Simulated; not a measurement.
# Cm4O8, PBE: a self-consistent calculation at fixed positions

Program: an electronic-structure code (development build), plane waves with its own PAW datasets. The cell is disordered. It was generated, and needn't be a real material.

## Input

Lengths are in Å, energies in eV and positions fractional. Keys for the starting density, mixing and convergence are left out.

```yaml
crystal:
  lattice:
    - [4.655177, -0.078869, -0.128596]
    - [0.819076, 5.779623, -0.172256]
    - [-0.163715, -0.287762, 6.608626]
  atoms:
    - { symbol: Cm, position: [0.020317, 0.555872, 0.226549] }
    - { symbol: Cm, position: [0.681732, 0.352061, 0.835505] }
    - { symbol: Cm, position: [0.11767, 0.024049, 0.09152] }
    - { symbol: Cm, position: [0.590209, 0.23184, 0.371567] }
    - { symbol: O, position: [0.654554, 0.92991, 0.667919] }
    - { symbol: O, position: [0.183556, 0.565151, 0.848049] }
    - { symbol: O, position: [0.252473, 0.950741, 0.50022] }
    - { symbol: O, position: [0.076362, 0.318344, 0.531001] }
    - { symbol: O, position: [0.418392, 0.63265, 0.587556] }
    - { symbol: O, position: [0.308875, 0.877834, 0.763044] }
    - { symbol: O, position: [0.60526, 0.788468, 0.411958] }
    - { symbol: O, position: [0.016402, 0.690932, 0.596195] }
kpoints:
  mp_grid: { grid: [4, 3, 3], shift: [0.0, 0.5, 0.5] }
magnetization:
  spin_polarized: false
scf:
  occupations: { method: fermi_dirac }
  lower_state_search: "off"
hamiltonian:
  pseudopotentials: { kind: paw }
  xc: pbe
basis:
  ecutwfc: 420
```

## Result

- Free energy: -69278.5800 eV per cell, -5773.2150 eV per atom (its zero depends on the PAW datasets)
- Energy extrapolated to zero smearing: -69277.6589 eV per cell
- Valence electrons: 120
- k-points at the start of the run: 19
- Spin: not polarised

Electrons near each atom are the smooth valence density's integral over a sphere (radii in Å: Cm 1.40, O 0.95). The spheres may overlap, only waves up to 11 Å⁻¹ are summed, and the values aren't ionic charges.

| Atom | Electrons |
|---|---|
| Cm 1 | 15.58 |
| Cm 2 | 15.43 |
| Cm 3 | 15.59 |
| Cm 4 | 15.55 |
| O 5 | 5.36 |
| O 6 | 5.41 |
| O 7 | 5.35 |
| O 8 | 5.42 |
| O 9 | 5.39 |
| O 10 | 5.36 |
| O 11 | 5.39 |
| O 12 | 5.30 |

Long-wave Fourier components of the smooth valence density, as the integral over the cell of the density times exp(-iG·r), in electrons:

| h k l | d, Å | Re | Im |
|---|---|---|---|
| 0 0 1 | 6.592 | -12.0 | -2.16 |
| 0 1 0 | 5.780 | -4.01 | -4.19 |
| 1 0 0 | 4.617 | 4.88 | -4.32 |
| 0 1 -1 | 4.506 | 5.34 | -2.65 |
| 0 1 1 | 4.202 | -5.63 | -7.97 |
| 1 0 -1 | 3.860 | 16.8 | 8.77 |
| 1 1 0 | 3.841 | 8.28 | -0.21 |
| 1 0 1 | 3.708 | 12.1 | -15.9 |
| 1 1 -1 | 3.444 | 6.43 | -18.4 |
| 1 -1 0 | 3.412 | -22.4 | -15.5 |
| 0 0 2 | 3.296 | -5.07 | 2.20 |
| 1 1 1 | 3.206 | 15.3 | 6.65 |
| 1 -1 1 | 3.043 | -0.81 | -11.6 |
| 1 -1 -1 | 3.018 | 11.9 | -5.14 |

This state isn't known to be the ground state. Spin polarisation was switched off, and a magnetic state may lie much lower.
